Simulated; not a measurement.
# Mn2F6Cs2, r2SCAN: a self-consistent calculation at fixed positions

Program: an electronic-structure code (development build), plane waves with its own PAW datasets. The cell is a known structure type with other elements put in, at an estimated volume. It was generated, and needn't be a real material.

## Input

Lengths are in Å, energies in eV and positions fractional. Keys for the starting density, mixing and convergence are left out.

```yaml
crystal:
  lattice:
    - [4.34793731, 0.0, 0.0]
    - [0.0, 4.34793731, 0.0]
    - [0.0, 0.0, 8.69587463]
  atoms:
    - { symbol: Mn, position: [0.0, 0.0, 0.0], spin: 5.0 }
    - { symbol: Mn, position: [0.0, 0.0, 0.5], spin: -5.0 }
    - { symbol: F, position: [0.5, 0.0, 0.0] }
    - { symbol: F, position: [0.5, 0.0, 0.5] }
    - { symbol: F, position: [0.0, 0.5, 0.0] }
    - { symbol: F, position: [0.0, 0.5, 0.5] }
    - { symbol: F, position: [0.0, 0.0, 0.25] }
    - { symbol: F, position: [0.0, 0.0, 0.75] }
    - { symbol: Cs, position: [0.5, 0.5, 0.25] }
    - { symbol: Cs, position: [0.5, 0.5, 0.75] }
kpoints:
  mp_grid: { grid: [4, 4, 2], shift: [0.5, 0.5, 0.5] }
magnetization:
  spin_polarized: true
scf:
  occupations: { method: fermi_dirac, width: 0.0658 }
hamiltonian:
  pseudopotentials: { kind: paw }
  xc: r2scan
basis:
  ecutwfc: 500
```

## Result

- Free energy: -24050.7168 eV per cell, -2405.0717 eV per atom (its zero depends on the PAW datasets)
- Energy extrapolated to zero smearing: -24050.7168 eV per cell
- Valence electrons: 90
- k-points at the start of the run: 3
- Spin: collinear
- Total spin moment of the cell: about 0.0 μB

Electrons near each atom are the smooth valence density's integral over a sphere (radii in Å: Mn 1.40, F 0.96, Cs 1.40). The spheres may overlap, only waves up to 11 Å⁻¹ are summed, and the values aren't ionic charges. The spin moments are the program's own, from other spheres that don't overlap.

| Atom | Electrons | Spin moment, μB |
|---|---|---|
| Mn 1 | 13.90 | 4.30 |
| Mn 2 | 13.90 | -4.30 |
| F 3 | 6.73 | 0.06 |
| F 4 | 6.73 | -0.06 |
| F 5 | 6.73 | 0.06 |
| F 6 | 6.73 | -0.06 |
| F 7 | 6.73 | 0.00 |
| F 8 | 6.73 | 0.00 |
| Cs 9 | 6.72 | 0.00 |
| Cs 10 | 6.72 | 0.00 |

Long-wave Fourier components of the smooth valence density, as its integral over the cell times exp(-iG·r), in electrons:

| h k l | d, Å | Re | Im |
|---|---|---|---|
| 0 0 2 | 4.348 | 26.6 | 0.00 |
| 0 1 0 | 4.348 | 26.6 | 0.00 |
| 1 0 0 | 4.348 | 26.6 | 0.00 |
| 0 1 2 | 3.075 | 15.9 | 0.00 |
| 0 1 -2 | 3.075 | 15.9 | 0.00 |
| 1 0 2 | 3.075 | 15.9 | 0.00 |
| 1 0 -2 | 3.075 | 15.9 | 0.00 |
| 1 1 0 | 3.075 | 15.9 | 0.00 |
| 1 -1 0 | 3.075 | 15.9 | 0.00 |
| 1 1 2 | 2.510 | -15.0 | 0.00 |
| 1 1 -2 | 2.510 | -15.0 | 0.00 |
| 1 -1 2 | 2.510 | -15.0 | 0.00 |
| 1 -1 -2 | 2.510 | -15.0 | 0.00 |
| 0 0 4 | 2.174 | 44.8 | 0.00 |

This state isn't known to be the ground state.
